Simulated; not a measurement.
# VF6Cs2Tl, a composed functional: a self-consistent calculation at fixed positions

Program: an electronic-structure code (development build), plane waves with its own PAW datasets. The cell is strained, with displaced atoms. It was generated, and needn't be a real material.

## Input

Lengths are in Å, energies in eV and positions fractional. Keys for the starting density, mixing and convergence are left out.

```yaml
crystal:
  lattice:
    - [-0.003291, 4.705801, 4.696087]
    - [4.634589, -0.003514, 4.69631]
    - [4.646057, 4.717492, -0.014982]
  atoms:
    - { symbol: V, position: [0.992567, 0.003276, 0.999808] }
    - { symbol: F, position: [0.787699, 0.20607, 0.210734] }
    - { symbol: F, position: [0.212203, 0.788946, 0.215401] }
    - { symbol: F, position: [0.205934, 0.787524, 0.794085] }
    - { symbol: F, position: [0.793716, 0.210094, 0.794208] }
    - { symbol: F, position: [0.207146, 0.210071, 0.789301] }
    - { symbol: F, position: [0.786457, 0.788079, 0.217166] }
    - { symbol: Cs, position: [0.248883, 0.247644, 0.254487] }
    - { symbol: Cs, position: [0.755913, 0.748511, 0.752663] }
    - { symbol: Tl, position: [0.502271, 0.504408, 0.496838] }
kpoints:
  mp_grid: { grid: [4, 4, 4], shift: [0.0, 0.0, 0.0] }
magnetization:
  spin_polarized: false
scf:
  occupations: { method: tetrahedron }
  lower_state_search: "off"
hamiltonian:
  pseudopotentials: { kind: paw }
  xc: { exchange: { rpw86: 0.15, slater: 0.85 }, correlation: pbe }
basis:
  ecutwfc: 420
```

## Result

- Free energy: -29683.6113 eV per cell, -2968.3611 eV per atom (its zero depends on the PAW datasets)
- Valence electrons: 86
- k-points at the start of the run: 36
- Spin: not polarised

Electrons near each atom are the smooth valence density's integral over a sphere (radii in Å: V 1.40, F 0.96, Cs 1.40, Tl 1.40). The spheres may overlap, only waves up to 11 Å⁻¹ are summed, and the values aren't ionic charges.

| Atom | Electrons |
|---|---|
| V 1 | 12.86 |
| F 2 | 6.65 |
| F 3 | 6.63 |
| F 4 | 6.65 |
| F 5 | 6.66 |
| F 6 | 6.64 |
| F 7 | 6.64 |
| Cs 8 | 6.64 |
| Cs 9 | 6.64 |
| Tl 10 | 11.11 |

Long-wave Fourier components of the smooth valence density, as its integral over the cell times exp(-iG·r), in electrons:

| h k l | d, Å | Re | Im |
|---|---|---|---|
| 0 0 1 | 5.426 | 10.1 | -0.41 |
| 0 1 0 | 5.408 | 10.3 | 0.18 |
| 1 0 0 | 5.408 | 10.7 | 0.68 |
| 1 1 1 | 5.403 | 10.5 | 0.45 |
| 1 0 1 | 4.713 | 23.5 | 1.56 |
| 1 1 0 | 4.704 | 23.4 | -0.08 |
| 0 1 1 | 4.642 | 23.6 | -0.75 |
| 0 1 -1 | 3.335 | 14.7 | -0.49 |
| 2 1 1 | 3.324 | 15.0 | 0.98 |
| 1 1 2 | 3.310 | 14.9 | 0.38 |
| 1 0 -1 | 3.309 | 14.7 | -0.44 |
| 1 -1 0 | 3.304 | 14.8 | 0.87 |
| 1 2 1 | 3.299 | 14.8 | -1.47 |
| 1 0 2 | 2.842 | -1.00 | 0.76 |

This state isn't known to be the ground state.
